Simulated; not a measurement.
# Mn2K2P2, a composed functional: a self-consistent calculation at fixed positions

Program: an electronic-structure code (development build), plane waves with its own PAW datasets. The cell is strained, with displaced atoms. It was generated, and needn't be a real material.

## Input

Lengths are in Å, energies in eV and positions fractional. Keys for the starting density, mixing and convergence are left out.

```yaml
crystal:
  lattice:
    - [4.397275, -0.033026, 0.028367]
    - [-0.033026, 4.293353, -0.009518]
    - [0.050882, -0.017072, 7.943509]
  atoms:
    - { symbol: Mn, position: [0.984757, 0.021871, 0.994935] }
    - { symbol: Mn, position: [0.475082, 0.541465, 0.985349] }
    - { symbol: K, position: [0.501003, 0.001861, 0.655201] }
    - { symbol: K, position: [0.018475, 0.485978, 0.361988] }
    - { symbol: P, position: [0.519113, 0.983934, 0.178531] }
    - { symbol: P, position: [0.018061, 0.497078, 0.824027] }
kpoints:
  mp_grid: { grid: [4, 4, 3], shift: [0.5, 0.5, 0.5] }
magnetization:
  spin_polarized: false
scf:
  occupations: { method: fermi_dirac }
  lower_state_search: "off"
hamiltonian:
  pseudopotentials: { kind: paw }
  xc:
    exchange: { pbe: { weight: 1.0, kappa: 1.0, mu: 0.2552 } }
    correlation: { pbe: { weight: 1.0, beta: 0.0637 } }
basis:
  ecutwfc: 420
```

## Result

- Free energy: -12452.5544 eV per cell, -2075.4257 eV per atom (its zero depends on the PAW datasets)
- Energy extrapolated to zero smearing: -12452.3926 eV per cell
- Valence electrons: 58
- k-points at the start of the run: 24
- Spin: not polarised

Electrons near each atom are the smooth valence density's integral over a sphere (radii in Å: Mn 1.40, K 1.40, P 1.39). The spheres may overlap, only waves up to 11 Å⁻¹ are summed, and the values aren't ionic charges.

| Atom | Electrons |
|---|---|
| Mn 1 | 14.20 |
| Mn 2 | 14.23 |
| K 3 | 7.87 |
| K 4 | 7.85 |
| P 5 | 4.36 |
| P 6 | 4.48 |

Long-wave Fourier components of the smooth valence density, as its integral over the cell times exp(-iG·r), in electrons:

| h k l | d, Å | Re | Im |
|---|---|---|---|
| 0 0 1 | 7.943 | 22.5 | 2.24 |
| 1 0 0 | 4.397 | 0.05 | -1.46 |
| 0 1 0 | 4.293 | 0.31 | 1.12 |
| 0 0 2 | 3.971 | 16.6 | 3.37 |
| 1 0 1 | 3.868 | -0.17 | -5.65 |
| 1 0 -1 | 3.826 | -0.46 | 5.10 |
| 0 1 -1 | 3.783 | 1.08 | -2.13 |
| 0 1 1 | 3.770 | 0.49 | 5.91 |
| 1 -1 0 | 3.095 | 5.84 | 8.53 |
| 1 1 0 | 3.049 | 6.89 | -1.07 |
| 1 0 2 | 2.966 | 2.46 | 10.4 |
| 1 0 -2 | 2.929 | 0.14 | -11.3 |
| 0 1 -2 | 2.921 | -0.79 | 14.3 |
| 0 1 2 | 2.909 | -0.51 | -11.8 |

This state isn't known to be the ground state.
